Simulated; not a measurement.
# Cl7Zn2Rb3, r2SCAN: a self-consistent calculation at fixed positions

Program: an electronic-structure code (development build), plane waves with its own PAW datasets. The cell is a known structure type with other elements put in, at an estimated volume, with no exact symmetry. It was generated, and needn't be a real material.

## Input

Lengths are in Å, energies in eV and positions fractional. Keys for the starting density, mixing and convergence are left out.

```yaml
crystal:
  lattice:
    - [-0.15183146, 5.11196805, -0.0289752]
    - [5.13438432, -0.15183146, -0.10531413]
    - [2.76384158, 2.55505911, -13.3206684]
  atoms:
    - { symbol: Cl, position: [0.001, 0.043313, 0.993093] }
    - { symbol: Zn, position: [0.363184, 0.419041, 0.220856] }
    - { symbol: Zn, position: [0.602389, 0.585586, 0.795053] }
    - { symbol: Cl, position: [0.63387, 0.085407, 0.802476] }
    - { symbol: Cl, position: [0.105571, 0.558011, 0.817269] }
    - { symbol: Cl, position: [0.385834, 0.843796, 0.170744] }
    - { symbol: Cl, position: [0.940929, 0.387911, 0.17649] }
    - { symbol: Cl, position: [0.283205, 0.261172, 0.396113] }
    - { symbol: Cl, position: [0.712736, 0.60234, 0.626284] }
    - { symbol: Rb, position: [0.503733, 0.532643, 0.001932] }
    - { symbol: Rb, position: [0.176246, 0.19116, 0.641988] }
    - { symbol: Rb, position: [0.854475, 0.817501, 0.339553] }
kpoints:
  mp_grid: { grid: [4, 4, 2], shift: [0.0, 0.0, 0.5] }
magnetization:
  spin_polarized: false
scf:
  occupations: { method: gaussian, width: 0.0408 }
  lower_state_search: "off"
hamiltonian:
  pseudopotentials: { kind: paw }
  xc: r2scan
basis:
  ecutwfc: 500
```

## Result

- Free energy: -24087.5391 eV per cell, -2007.2949 eV per atom (its zero depends on the PAW datasets)
- Energy extrapolated to zero smearing: -24087.5363 eV per cell
- Valence electrons: 100
- k-points at the start of the run: 16
- Spin: not polarised

Electrons near each atom are the smooth valence density's integral over a sphere (radii in Å: Cl 1.28, Zn 1.40, Rb 1.40). The spheres may overlap, only waves up to 11 Å⁻¹ are summed, and the values aren't ionic charges.

| Atom | Electrons |
|---|---|
| Cl 1 | 6.19 |
| Zn 2 | 11.27 |
| Zn 3 | 10.98 |
| Cl 4 | 6.22 |
| Cl 5 | 6.21 |
| Cl 6 | 6.29 |
| Cl 7 | 6.23 |
| Cl 8 | 6.22 |
| Cl 9 | 6.26 |
| Rb 10 | 7.47 |
| Rb 11 | 7.46 |
| Rb 12 | 7.46 |

Long-wave Fourier components of the smooth valence density, as its integral over the cell times exp(-iG·r), in electrons:

| h k l | d, Å | Re | Im |
|---|---|---|---|
| 0 0 1 | 13.244 | 12.1 | 0.72 |
| 0 0 2 | 6.622 | -24.8 | -0.23 |
| 0 1 1 | 5.071 | -9.27 | 1.82 |
| 1 0 1 | 5.025 | -19.2 | -1.86 |
| 1 0 0 | 5.000 | -9.19 | -3.12 |
| 0 1 0 | 4.992 | -19.6 | -2.09 |
| 0 1 2 | 4.514 | 8.07 | 0.96 |
| 1 0 2 | 4.445 | 2.09 | -0.54 |
| 0 0 3 | 4.415 | -3.48 | 0.15 |
| 1 0 -1 | 4.394 | 8.40 | 3.47 |
| 0 1 -1 | 4.354 | -0.71 | 4.94 |
| 0 1 3 | 3.762 | 15.4 | -5.19 |
| 1 -1 0 | 3.729 | 28.4 | 5.62 |
| 1 0 3 | 3.700 | 16.4 | 4.70 |

This state isn't known to be the ground state.
